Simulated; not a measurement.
# Rh15Lu8, PBE: a self-consistent calculation at fixed positions

Program: an electronic-structure code (development build), plane waves with its own PAW datasets. The cell is a crystal's, with a point defect. It was generated, and needn't be a real material.

## Input

Lengths are in Å, energies in eV and positions fractional. Keys for the starting density, mixing and convergence are left out.

```yaml
crystal:
  lattice:
    - [-7.288534, 0.005495, -0.081895]
    - [0.081895, 0.035888, 7.233479]
    - [3.67972, 7.401051, 3.693575]
  atoms:
    - { symbol: Rh, position: [0.710535, 0.348393, 0.583737] }
    - { symbol: Rh, position: [0.185977, 0.80856, 0.622576] }
    - { symbol: Rh, position: [0.478662, 0.083509, 0.162996] }
    - { symbol: Rh, position: [0.792154, 0.469401, 0.804855] }
    - { symbol: Rh, position: [0.294148, 0.948668, 0.876102] }
    - { symbol: Rh, position: [0.578039, 0.210712, 0.383808] }
    - { symbol: Rh, position: [0.027479, 0.676929, 0.385551] }
    - { symbol: Rh, position: [0.855196, 0.424667, 0.394614] }
    - { symbol: Rh, position: [0.288969, 0.977592, 0.351638] }
    - { symbol: Rh, position: [0.609142, 0.147596, 0.907842] }
    - { symbol: Rh, position: [0.062321, 0.705283, 0.840634] }
    - { symbol: Rh, position: [0.95985, 0.057808, 0.638928] }
    - { symbol: Rh, position: [0.432601, 0.582769, 0.602311] }
    - { symbol: Rh, position: [0.685411, 0.751186, 0.15299] }
    - { symbol: Rh, position: [0.221049, 0.330567, 0.13008] }
    - { symbol: Lu, position: [0.011648, 0.98688, 0.005679] }
    - { symbol: Lu, position: [0.484982, 0.492932, 0.017398] }
    - { symbol: Lu, position: [0.765545, 0.760047, 0.504488] }
    - { symbol: Lu, position: [0.199744, 0.266202, 0.45791] }
    - { symbol: Lu, position: [0.852528, 0.086563, 0.249751] }
    - { symbol: Lu, position: [0.394715, 0.639841, 0.26288] }
    - { symbol: Lu, position: [0.601592, 0.87507, 0.73684] }
    - { symbol: Lu, position: [0.098772, 0.363245, 0.710414] }
kpoints:
  mp_grid: { grid: [3, 3, 3], shift: [0.5, 0.5, 0.0] }
magnetization:
  spin_polarized: false
scf:
  occupations: { method: fermi_dirac }
  lower_state_search: "off"
hamiltonian:
  pseudopotentials: { kind: paw }
  xc: pbe
basis:
  ecutwfc: 420
```

## Result

- Free energy: -213907.3333 eV per cell, -9300.3188 eV per atom (its zero depends on the PAW datasets)
- Energy extrapolated to zero smearing: -213907.0535 eV per cell
- Valence electrons: 455
- k-points at the start of the run: 14
- Spin: not polarised

Electrons near each atom are the smooth valence density's integral over a sphere (radii in Å: Rh 1.40, Lu 1.40). The spheres may overlap, only waves up to 11 Å⁻¹ are summed, and the values aren't ionic charges.

| Atom | Electrons |
|---|---|
| Rh 1 | 17.05 |
| Rh 2 | 16.71 |
| Rh 3 | 16.75 |
| Rh 4 | 16.59 |
| Rh 5 | 16.61 |
| Rh 6 | 16.88 |
| Rh 7 | 16.95 |
| Rh 8 | 17.41 |
| Rh 9 | 16.60 |
| Rh 10 | 16.32 |
| Rh 11 | 16.75 |
| Rh 12 | 16.96 |
| Rh 13 | 16.48 |
| Rh 14 | 16.66 |
| Rh 15 | 16.58 |
| Lu 16 | 22.98 |
| Lu 17 | 23.15 |
| Lu 18 | 23.35 |
| Lu 19 | 23.16 |
| Lu 20 | 23.25 |
| Lu 21 | 23.13 |
| Lu 22 | 22.95 |
| Lu 23 | 23.37 |

Long-wave Fourier components of the smooth valence density, as the integral over the cell of the density times exp(-iG·r), in electrons:

| h k l | d, Å | Re | Im |
|---|---|---|---|
| 0 0 1 | 7.386 | -35.5 | -2.45 |
| 1 0 0 | 6.540 | -0.71 | 2.72 |
| 1 0 -1 | 6.531 | -23.4 | -37.9 |
| 0 1 1 | 6.521 | 8.29 | -8.92 |
| 0 1 0 | 6.470 | 11.7 | 2.18 |
| 1 -1 -1 | 5.192 | 6.88 | 21.0 |
| 1 1 0 | 5.076 | 12.4 | -6.71 |
| 1 -1 -2 | 4.259 | -7.99 | 10.1 |
| 1 -1 0 | 4.236 | 20.5 | 15.4 |
| 1 1 1 | 4.199 | 45.9 | 9.16 |
| 1 1 -1 | 4.168 | 8.19 | 25.6 |
| 0 1 2 | 4.089 | -9.19 | -6.86 |
| 1 0 1 | 4.083 | -31.3 | 14.9 |
| 1 0 -2 | 4.077 | 2.56 | -17.1 |

This state isn't known to be the ground state.
